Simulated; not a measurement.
# O6Sr2ReDy, PBE +U: a self-consistent calculation at fixed positions

Program: an electronic-structure code (development build), plane waves with its own PAW datasets. The cell is a slab in vacuum. It was generated, and needn't be a real material.

## Input

Lengths are in Å, energies in eV and positions fractional. Keys for the starting density, mixing and convergence are left out.

```yaml
crystal:
  lattice:
    - [5.921705, 0.0, 0.0]
    - [2.812635, 5.313631, 0.0]
    - [0.0, 0.0, 20.53621221]
  atoms:
    - { symbol: O, position: [0.027804, 0.525746, 0.58533588], spin: 0.0 }
    - { symbol: O, position: [0.533861, 0.014588, 0.58609699], spin: 0.0 }
    - { symbol: O, position: [0.360404, 0.869257, 0.46944699], spin: 0.0 }
    - { symbol: O, position: [0.871109, 0.37046, 0.47353694], spin: 0.0 }
    - { symbol: O, position: [0.356979, 0.368934, 0.46959667], spin: 0.0 }
    - { symbol: O, position: [0.027254, 0.022977, 0.5857475], spin: 0.0 }
    - { symbol: Sr, position: [0.537594, 0.526639, 0.58541596], spin: 0.0 }
    - { symbol: Sr, position: [0.859306, 0.867575, 0.46886026], spin: 0.0 }
    - { symbol: Re, position: [0.196164, 0.208221, 0.52951499], spin: 2.0 }
    - { symbol: Dy, position: [0.533236, 0.545724, 0.41390301], spin: 5.0 }
kpoints:
  mp_grid: { grid: [4, 4, 1], shift: [0.0, 0.0, 0.0] }
magnetization:
  spin_polarized: true
scf:
  occupations: { method: fermi_dirac }
hamiltonian:
  pseudopotentials: { kind: paw }
  xc: pbe
  hubbard:
    projectors: atomic
    sites:
      - { species: Dy, l: f, u_eff: 6.22 }
      - { species: Re, l: d, u_eff: 0.67 }
efield:
  axis: 3
  dipole_correction: true
  amplitude: -0.275
basis:
  ecutwfc: 420
```

## Result

- Free energy: -31968.0786 eV per cell, -3196.8079 eV per atom (its zero depends on the PAW datasets)
- Energy extrapolated to zero smearing: -31967.9900 eV per cell
- Valence electrons: 91
- k-points at the start of the run: 10
- Spin: collinear
- Total spin moment of the cell: about 6.7 μB

Electrons near each atom are the smooth valence density's integral over a sphere (radii in Å: O 0.95, Sr 1.40, Re 1.40, Dy 1.40). The spheres may overlap, only waves up to 11 Å⁻¹ are summed, and the values aren't ionic charges. The spin moments are the program's own, from other spheres that don't overlap.

| Atom | Electrons | Spin moment, μB |
|---|---|---|
| O 1 | 5.49 | 0.03 |
| O 2 | 5.46 | 0.02 |
| O 3 | 5.65 | -0.02 |
| O 4 | 5.66 | -0.01 |
| O 5 | 5.66 | -0.01 |
| O 6 | 5.44 | 0.01 |
| Sr 7 | 7.88 | 0.01 |
| Sr 8 | 7.92 | 0.02 |
| Re 9 | 13.49 | 0.65 |
| Dy 10 | 18.03 | 4.87 |

Long-wave Fourier components of the smooth valence density, as the integral over the cell of the density times exp(-iG·r), in electrons:

| h k l | d, Å | Re | Im |
|---|---|---|---|
| 0 0 1 | 20.536 | -82.4 | 1.76 |
| 0 0 2 | 10.268 | 59.8 | -2.45 |
| 0 0 3 | 6.845 | -30.7 | 1.22 |
| 0 1 0 | 5.314 | -13.0 | -4.67 |
| 1 0 0 | 5.234 | -12.1 | -5.84 |
| 0 1 1 | 5.144 | 15.1 | 13.0 |
| 0 1 -1 | 5.144 | 6.26 | -2.50 |
| 0 0 4 | 5.134 | 3.84 | 2.01 |
| 1 1 0 | 5.111 | 4.93 | -13.8 |
| 1 0 1 | 5.072 | 13.0 | 14.3 |
| 1 0 -1 | 5.072 | 6.31 | -1.91 |
| 1 1 1 | 4.960 | -4.91 | 4.17 |
| 1 1 -1 | 4.960 | -1.06 | 20.8 |
| 0 1 2 | 4.719 | -12.4 | -19.7 |

This state isn't known to be the ground state. An open f shell has many self-consistent states, and a run often ends in a higher one.
